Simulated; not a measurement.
# Hg6Li2Eu2, PBE: a self-consistent calculation at fixed positions

Program: an electronic-structure code (development build), plane waves with its own PAW datasets. The cell is a known structure type with other elements put in, at an estimated volume. It was generated, and needn't be a real material.

## Input

Lengths are in Å, energies in eV and positions fractional. Keys for the starting density, mixing and convergence are left out.

```yaml
crystal:
  lattice:
    - [4.63957815, 4.63957815, 0.0]
    - [4.63957815, -4.63957815, 0.0]
    - [0.0, 0.0, 4.63957815]
  atoms:
    - { symbol: Hg, position: [0.25, 0.25, 0.0] }
    - { symbol: Hg, position: [0.75, 0.75, 0.0] }
    - { symbol: Hg, position: [0.25, 0.75, 0.0] }
    - { symbol: Hg, position: [0.75, 0.25, 0.0] }
    - { symbol: Hg, position: [0.0, 0.0, 0.5] }
    - { symbol: Hg, position: [0.5, 0.5, 0.5] }
    - { symbol: Li, position: [0.0, 0.0, 0.0] }
    - { symbol: Li, position: [0.5, 0.5, 0.0] }
    - { symbol: Eu, position: [0.0, 0.5, 0.5] }
    - { symbol: Eu, position: [0.5, 0.0, 0.5] }
kpoints:
  mp_grid: { grid: [3, 3, 4], shift: [0.0, 0.0, 0.0] }
magnetization:
  spin_polarized: true
scf:
  occupations: { method: cold, width: 0.0141 }
hamiltonian:
  pseudopotentials: { kind: paw }
  xc: pbe
basis:
  ecutwfc: 420
```

## Result

- Free energy: -100824.3158 eV per cell, -10082.4316 eV per atom (its zero depends on the PAW datasets)
- Energy extrapolated to zero smearing: -100824.3156 eV per cell
- Valence electrons: 160
- k-points at the start of the run: 9
- Spin: collinear
- Total spin moment of the cell: about 14.3 μB

Electrons near each atom are the smooth valence density's integral over a sphere (radii in Å: Hg 1.40, Li 1.40, Eu 1.40). The spheres may overlap, only waves up to 11 Å⁻¹ are summed, and the values aren't ionic charges. The spin moments are the program's own, from other spheres that don't overlap.

| Atom | Electrons | Spin moment, μB |
|---|---|---|
| Hg 1 | 18.71 | 0.01 |
| Hg 2 | 18.71 | 0.01 |
| Hg 3 | 18.71 | 0.01 |
| Hg 4 | 18.71 | 0.01 |
| Hg 5 | 18.71 | 0.01 |
| Hg 6 | 18.71 | 0.01 |
| Li 7 | 4.23 | -0.01 |
| Li 8 | 4.23 | -0.01 |
| Eu 9 | 14.80 | 6.81 |
| Eu 10 | 14.80 | 6.81 |

Long-wave Fourier components of the smooth valence density, as its integral over the cell times exp(-iG·r), in electrons:

| h k l | d, Å | Re | Im |
|---|---|---|---|
| 0 0 1 | 4.640 | 11.3 | 0.00 |
| 1 1 0 | 4.640 | 11.3 | 0.00 |
| 1 -1 0 | 4.640 | 11.3 | 0.00 |
| 0 2 0 | 3.281 | -1.92 | 0.00 |
| 1 1 1 | 3.281 | -1.96 | 0.00 |
| 1 1 -1 | 3.281 | -1.96 | 0.00 |
| 1 -1 1 | 3.281 | -1.96 | 0.00 |
| 1 -1 -1 | 3.281 | -1.96 | 0.00 |
| 2 0 0 | 3.281 | -1.92 | 0.00 |
| 0 2 1 | 2.679 | -81.3 | 0.00 |
| 0 2 -1 | 2.679 | -81.3 | 0.00 |
| 2 0 1 | 2.679 | -81.3 | 0.00 |
| 2 0 -1 | 2.679 | -81.3 | 0.00 |
| 0 0 2 | 2.320 | 75.3 | 0.00 |

This state isn't known to be the ground state.
